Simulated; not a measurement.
# Mo2O8Cl2Fe2Nb, revPBE +U: a self-consistent calculation at fixed positions

Program: an electronic-structure code (development build), plane waves with its own PAW datasets. The cell is a crystal's, with a point defect. It was generated, and needn't be a real material.

## Input

Lengths are in Å, energies in eV and positions fractional. Keys for the starting density, mixing and convergence are left out.

```yaml
crystal:
  lattice:
    - [6.444607, 0.039417, -0.183168]
    - [0.039417, 7.025178, -0.095762]
    - [-0.139431, -0.072896, 5.240619]
  atoms:
    - { symbol: Mo, position: [0.74744, 0.246545, 0.004339] }
    - { symbol: Mo, position: [0.256786, 0.752503, 0.020685] }
    - { symbol: O, position: [0.278609, 0.962021, 0.229447] }
    - { symbol: O, position: [0.526402, 0.26093, 0.202432] }
    - { symbol: O, position: [0.250469, 0.533115, 0.197601] }
    - { symbol: O, position: [0.971422, 0.249839, 0.187185] }
    - { symbol: O, position: [0.739669, 0.040194, 0.803728] }
    - { symbol: O, position: [0.050572, 0.750994, 0.791458] }
    - { symbol: O, position: [0.744939, 0.439298, 0.789084] }
    - { symbol: O, position: [0.453267, 0.743574, 0.783854] }
    - { symbol: Cl, position: [0.25752, 0.242016, 0.725872] }
    - { symbol: Cl, position: [0.738297, 0.743391, 0.309796] }
    - { symbol: Fe, position: [0.243108, 0.246041, 0.256408] }
    - { symbol: Fe, position: [0.760413, 0.760614, 0.742276] }
    - { symbol: Nb, position: [0.484384, 0.989082, 0.486209] }
kpoints:
  mp_grid: { grid: [3, 3, 4], shift: [0.0, 0.0, 0.5] }
magnetization:
  spin_polarized: false
scf:
  occupations: { method: fermi_dirac }
  lower_state_search: "off"
hamiltonian:
  pseudopotentials: { kind: paw }
  xc: revpbe
  hubbard:
    projectors: all-electron-ortho-atomic
    sites: [{ species: Fe, l: d, u_eff: 3.04 }]
basis:
  ecutwfc: 420
```

## Result

- Free energy: -30156.3822 eV per cell, -2010.4255 eV per atom (its zero depends on the PAW datasets)
- Energy extrapolated to zero smearing: -30156.1957 eV per cell
- Valence electrons: 135
- k-points at the start of the run: 18
- Spin: not polarised

Electrons near each atom are the smooth valence density's integral over a sphere (radii in Å: Mo 1.40, O 0.95, Cl 1.28, Fe 1.40, Nb 1.40). The spheres may overlap, only waves up to 11 Å⁻¹ are summed, and the values aren't ionic charges.

| Atom | Electrons |
|---|---|
| Mo 1 | 14.54 |
| Mo 2 | 14.14 |
| O 3 | 5.94 |
| O 4 | 5.78 |
| O 5 | 5.66 |
| O 6 | 5.92 |
| O 7 | 5.82 |
| O 8 | 5.79 |
| O 9 | 5.67 |
| O 10 | 5.73 |
| Cl 11 | 6.23 |
| Cl 12 | 6.28 |
| Fe 13 | 16.48 |
| Fe 14 | 16.00 |
| Nb 15 | 11.55 |

Eigenvalues of the Hubbard occupation matrices (for one spin):

- Fe 13 3d: 0.21 0.33 0.86 0.95 0.96
- Fe 14 3d: 0.18 0.31 0.89 0.96 0.98

Long-wave Fourier components of the smooth valence density, as its integral over the cell times exp(-iG·r), in electrons:

| h k l | d, Å | Re | Im |
|---|---|---|---|
| 0 1 0 | 7.023 | 12.4 | -0.33 |
| 1 0 0 | 6.437 | -12.3 | -2.49 |
| 0 0 1 | 5.233 | 19.4 | -1.93 |
| 1 1 0 | 4.771 | -16.0 | -1.33 |
| 1 -1 0 | 4.721 | -3.76 | 0.47 |
| 0 1 -1 | 4.252 | 21.1 | -3.60 |
| 1 0 -1 | 4.174 | 41.7 | -1.49 |
| 0 1 1 | 4.143 | -39.2 | -3.09 |
| 1 0 1 | 3.956 | -24.1 | 2.07 |
| 1 1 -1 | 3.634 | 34.9 | 0.67 |
| 1 -1 -1 | 3.544 | -16.2 | 1.38 |
| 0 2 0 | 3.511 | -45.2 | 2.81 |
| 1 -1 1 | 3.467 | -14.7 | 2.82 |
| 1 1 1 | 3.426 | 26.8 | 4.25 |

This state isn't known to be the ground state.
